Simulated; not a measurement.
# BaHo2CoO5, PBE +U: a self-consistent calculation at fixed positions

Program: an electronic-structure code (development build), plane waves with its own PAW datasets. The cell is a known structure type with other elements put in, at an estimated volume. It was generated, and needn't be a real material.

## Input

Lengths are in Å, energies in eV and positions fractional. Keys for the starting density, mixing and convergence are left out.

```yaml
crystal:
  lattice:
    - [0.0, 5.851604, 0.0]
    - [3.755019, 0.0, 0.0]
    - [1.877509, 2.925802, -5.800553]
  atoms:
    - { symbol: Ba, position: [0.0, 0.0, 0.0] }
    - { symbol: Ho, position: [0.7033, 0.2033, 0.5934], spin: 4.0 }
    - { symbol: Ho, position: [0.2967, 0.7967, 0.4066], spin: 4.0 }
    - { symbol: Co, position: [0.5, 0.5, 0.0], spin: 3.0 }
    - { symbol: O, position: [0.5, 0.0, 0.0] }
    - { symbol: O, position: [0.11, 0.353, 0.294] }
    - { symbol: O, position: [0.596, 0.353, 0.294] }
    - { symbol: O, position: [0.89, 0.647, 0.706] }
    - { symbol: O, position: [0.404, 0.647, 0.706] }
kpoints:
  mp_grid: { grid: [4, 5, 3], shift: [0.0, 0.5, 0.0] }
magnetization:
  spin_polarized: true
scf:
  occupations: { method: fermi_dirac }
hamiltonian:
  pseudopotentials: { kind: paw }
  xc: pbe
  hubbard:
    projectors: all-electron-ortho-atomic
    sites:
      - { species: Co, l: d, u_eff: 5.6 }
      - { species: Ho, l: f, u_eff: 6.05 }
    double_counting: amf
basis:
  ecutwfc: 420
```

## Result

- Free energy: -36577.6173 eV per cell, -4064.1797 eV per atom (its zero depends on the PAW datasets)
- Energy extrapolated to zero smearing: -36577.6173 eV per cell
- Valence electrons: 99
- k-points at the start of the run: 31 (the crystal's symmetry wasn't imposed)
- Spin: collinear
- Total spin moment of the cell: about 1.0 μB

Electrons near each atom are the smooth valence density's integral over a sphere (radii in Å: Ba 1.40, Ho 1.40, Co 1.39, O 0.95). The spheres may overlap, only waves up to 11 Å⁻¹ are summed, and the values aren't ionic charges. The spin moments are the program's own, from other spheres that don't overlap.

| Atom | Electrons | Spin moment, μB |
|---|---|---|
| Ba 1 | 7.36 | 0.00 |
| Ho 2 | 18.85 | 0.00 |
| Ho 3 | 18.85 | 0.00 |
| Co 4 | 16.92 | 0.82 |
| O 5 | 5.81 | 0.00 |
| O 6 | 5.66 | 0.02 |
| O 7 | 5.66 | 0.02 |
| O 8 | 5.66 | 0.02 |
| O 9 | 5.66 | 0.02 |

Long-wave Fourier components of the smooth valence density, as its integral over the cell times exp(-iG·r), in electrons:

| h k l | d, Å | Re | Im |
|---|---|---|---|
| 0 0 1 | 5.801 | -8.04 | 0.00 |
| 1 0 0 | 5.225 | -24.7 | 0.00 |
| 1 0 1 | 5.225 | -24.7 | 0.00 |
| 0 1 0 | 3.572 | -7.39 | 0.00 |
| 0 1 1 | 3.572 | -7.39 | 0.00 |
| 1 0 -1 | 3.226 | 8.80 | 0.00 |
| 1 0 2 | 3.226 | 8.80 | 0.00 |
| 1 1 1 | 3.160 | -15.3 | 0.00 |
| 1 -1 0 | 3.160 | -15.3 | 0.00 |
| 2 0 1 | 2.926 | 28.5 | 0.00 |
| 0 0 2 | 2.900 | 14.9 | 0.00 |
| 1 1 0 | 2.775 | 31.6 | 0.00 |
| 1 -1 1 | 2.775 | 31.6 | 0.00 |
| 1 -1 -1 | 2.775 | 31.6 | 0.00 |

This state isn't known to be the ground state. An open f shell has many self-consistent states, and a run often ends in a higher one.
